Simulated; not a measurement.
# Al2Te2O4, a composed functional: a self-consistent calculation at fixed positions

Program: an electronic-structure code (development build), plane waves with its own PAW datasets. The cell is a known structure type with other elements put in, then strained and with its atoms displaced. It was generated, and needn't be a real material.

## Input

Lengths are in Å, energies in eV and positions fractional. Keys for the starting density, mixing and convergence are left out.

```yaml
crystal:
  lattice:
    - [0.106585, 3.758235, 3.82266]
    - [3.853378, 0.12853, 3.800714]
    - [3.971931, 3.854842, 0.009978]
  atoms:
    - { symbol: Al, position: [0.139991, 0.149382, 0.095881] }
    - { symbol: Al, position: [0.859181, 0.884455, 0.887887] }
    - { symbol: Te, position: [0.364207, 0.382878, 0.378845] }
    - { symbol: Te, position: [0.614011, 0.616441, 0.656077] }
    - { symbol: O, position: [0.035268, 0.997934, 0.97716] }
    - { symbol: O, position: [0.491767, 0.991597, 0.993643] }
    - { symbol: O, position: [0.007862, 0.021688, 0.498501] }
    - { symbol: O, position: [0.989654, 0.506356, 0.98192] }
kpoints:
  mp_grid: { grid: [3, 3, 2], shift: [0, 0, 0] }
magnetization:
  spin_polarized: false
scf:
  occupations: { method: fermi_dirac }
hamiltonian:
  pseudopotentials: { kind: paw }
  xc:
    exchange: hjs_pbesol
    correlation: pbesol
    exx: { coeff: 0.309, omega: 0.291 }
basis:
  ecutwfc: 420
```

## Result

The hybrid ran on the mesh above. Its free energy and density were then corrected to a 4×4×4 mesh, by adding the change that a PBEsol run showed between the two meshes.

- Free energy: -17177.6451 eV per cell, -2147.2056 eV per atom (its zero depends on the PAW datasets)
- Valence electrons: 62
- k-points at the start of the run: 10
- Spin: not polarised

Electrons near each atom are the smooth valence density's integral over a sphere (radii in Å: Al 1.40, Te 1.40, O 0.95). The spheres may overlap, only waves up to 11 Å⁻¹ are summed, and the values aren't ionic charges.

| Atom | Electrons |
|---|---|
| Al 1 | 6.66 |
| Al 2 | 5.89 |
| Te 3 | 13.67 |
| Te 4 | 13.66 |
| O 5 | 5.87 |
| O 6 | 6.04 |
| O 7 | 5.79 |
| O 8 | 6.01 |

Long-wave Fourier components of the smooth valence density, as its integral over the cell times exp(-iG·r), in electrons:

| h k l | d, Å | Re | Im |
|---|---|---|---|
| 1 1 1 | 4.484 | 4.94 | -1.54 |
| 0 0 1 | 4.467 | -2.55 | 3.35 |
| 1 0 0 | 4.319 | -4.50 | -2.52 |
| 0 1 0 | 4.285 | -5.18 | -0.40 |
| 0 1 1 | 3.854 | -0.63 | 1.60 |
| 1 1 0 | 3.807 | 0.62 | -2.54 |
| 1 0 1 | 3.737 | -1.86 | 0.31 |
| 1 1 2 | 2.766 | -17.5 | 0.23 |
| 1 0 -1 | 2.713 | 16.8 | 1.38 |
| 1 2 1 | 2.704 | -17.1 | 1.37 |
| 2 1 1 | 2.678 | -17.2 | -0.74 |
| 0 1 -1 | 2.655 | 16.9 | 2.47 |
| 1 -1 0 | 2.607 | 16.4 | 0.08 |
| 0 1 2 | 2.354 | 18.4 | -2.00 |

This state isn't known to be the ground state.
